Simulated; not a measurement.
# PLiS4Zn, PBE: a self-consistent calculation at fixed positions

Program: an electronic-structure code (development build), plane waves with its own PAW datasets. The cell is strained, with displaced atoms. It was generated, and needn't be a real material.

## Input

Lengths are in Å, energies in eV and positions fractional. Keys for the starting density, mixing and convergence are left out.

```yaml
crystal:
  lattice:
    - [-0.117122, 5.828187, -0.01763]
    - [5.77006, -0.117122, -0.077681]
    - [2.886808, 2.869226, -4.440748]
  atoms:
    - { symbol: P, position: [0.783549, 0.206082, 0.506808] }
    - { symbol: Li, position: [0.54576, 0.505483, 0.966531] }
    - { symbol: S, position: [0.409537, 0.924025, 0.731428] }
    - { symbol: S, position: [0.101602, 0.16774, 0.245273] }
    - { symbol: S, position: [0.894935, 0.304715, 0.731625] }
    - { symbol: S, position: [0.623065, 0.593429, 0.308185] }
    - { symbol: Zn, position: [0.979415, 0.97067, 0.019449] }
kpoints:
  mp_grid: { grid: [4, 4, 4], shift: [0.5, 0.0, 0.0] }
magnetization:
  spin_polarized: false
scf:
  occupations: { method: methfessel_paxton, width: 0.0518 }
  lower_state_search: "off"
hamiltonian:
  pseudopotentials: { kind: paw }
  xc: pbe
basis:
  ecutwfc: 420
```

## Result

- Free energy: -7891.0055 eV per cell, -1127.2865 eV per atom (its zero depends on the PAW datasets)
- Energy extrapolated to zero smearing: -7891.0055 eV per cell
- Valence electrons: 44
- k-points at the start of the run: 32
- Spin: not polarised

Electrons near each atom are the smooth valence density's integral over a sphere (radii in Å: P 1.39, Li 1.40, S 1.32, Zn 1.40). The spheres may overlap, only waves up to 11 Å⁻¹ are summed, and the values aren't ionic charges.

| Atom | Electrons |
|---|---|
| P 1 | 5.56 |
| Li 2 | 2.71 |
| S 3 | 5.50 |
| S 4 | 5.63 |
| S 5 | 5.60 |
| S 6 | 5.31 |
| Zn 7 | 11.67 |

Long-wave Fourier components of the smooth valence density, as the integral over the cell of the density times exp(-iG·r), in electrons:

| h k l | d, Å | Re | Im |
|---|---|---|---|
| 0 1 1 | 4.881 | 8.86 | 6.34 |
| 1 0 1 | 4.870 | 8.29 | -4.83 |
| 1 0 0 | 4.839 | 8.60 | 5.89 |
| 0 1 0 | 4.760 | 9.37 | -4.47 |
| 0 0 1 | 4.392 | 6.66 | -0.42 |
| 1 -1 0 | 4.183 | 9.57 | 2.90 |
| 1 1 1 | 4.017 | 8.30 | 2.57 |
| 1 -1 -1 | 3.052 | 12.0 | 9.04 |
| 1 -1 1 | 3.007 | 10.6 | -12.0 |
| 1 1 2 | 3.000 | 12.6 | 10.4 |
| 1 1 0 | 2.929 | 10.9 | -7.46 |
| 2 0 1 | 2.912 | 1.64 | 1.01 |
| 0 2 1 | 2.882 | 3.07 | 3.21 |
| 0 1 2 | 2.640 | 4.57 | -1.57 |

This state isn't known to be the ground state.
